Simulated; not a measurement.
# Cu2Si2Sr, a composed functional: a self-consistent calculation at fixed positions

Program: an electronic-structure code (development build), plane waves with its own PAW datasets. The cell matches entry 7222656 of the Crystallography Open Database, at 1.014 times its volume per atom.

## Input

Lengths are in Å, energies in eV and positions fractional. Keys for the starting density, mixing and convergence are left out.

```yaml
crystal:
  lattice:
    - [0.0, 4.219656, 0.0]
    - [4.219656, 0.0, 0.0]
    - [2.109828, 2.109828, -5.0234]
  atoms:
    - { symbol: Cu, position: [0.75, 0.25, 0.5] }
    - { symbol: Cu, position: [0.25, 0.75, 0.5] }
    - { symbol: Si, position: [0.379, 0.379, 0.242] }
    - { symbol: Si, position: [0.621, 0.621, 0.758] }
    - { symbol: Sr, position: [0.0, 0.0, 0.0] }
kpoints:
  mp_grid: { grid: [5, 5, 4], shift: [0.0, 0.0, 0.5] }
magnetization:
  spin_polarized: false
scf:
  occupations: { method: fermi_dirac }
  lower_state_search: "off"
hamiltonian:
  pseudopotentials: { kind: paw }
  xc: { exchange: r2scan, correlation: pbe }
basis:
  ecutwfc: 500
```

## Result

- Free energy: -18095.9565 eV per cell, -3619.1913 eV per atom (its zero depends on the PAW datasets)
- Energy extrapolated to zero smearing: -18095.9276 eV per cell
- Valence electrons: 56
- k-points at the start of the run: 30
- Spin: not polarised

Electrons near each atom are the smooth valence density's integral over a sphere (radii in Å: Cu 1.40, Si 1.40, Sr 1.40). The spheres may overlap, only waves up to 11 Å⁻¹ are summed, and the values aren't ionic charges.

| Atom | Electrons |
|---|---|
| Cu 1 | 18.62 |
| Cu 2 | 18.62 |
| Si 3 | 3.52 |
| Si 4 | 3.52 |
| Sr 5 | 8.11 |

Long-wave Fourier components of the smooth valence density, as its integral over the cell times exp(-iG·r), in electrons:

| h k l | d, Å | Re | Im |
|---|---|---|---|
| 0 0 1 | 5.023 | -26.7 | 0.00 |
| 0 1 0 | 3.890 | 3.25 | 0.00 |
| 0 1 1 | 3.890 | 3.25 | 0.00 |
| 1 0 0 | 3.890 | 3.25 | 0.00 |
| 1 0 1 | 3.890 | 3.25 | 0.00 |
| 1 1 1 | 2.984 | -22.4 | 0.00 |
| 1 -1 0 | 2.984 | -22.4 | 0.00 |
| 0 1 2 | 2.623 | 4.72 | 0.00 |
| 0 1 -1 | 2.623 | 4.72 | 0.00 |
| 1 0 2 | 2.623 | 4.72 | 0.00 |
| 1 0 -1 | 2.623 | 4.72 | 0.00 |
| 1 1 0 | 2.565 | 30.7 | 0.00 |
| 1 1 2 | 2.565 | 30.7 | 0.00 |
| 1 -1 1 | 2.565 | 30.7 | 0.00 |

This state isn't known to be the ground state.
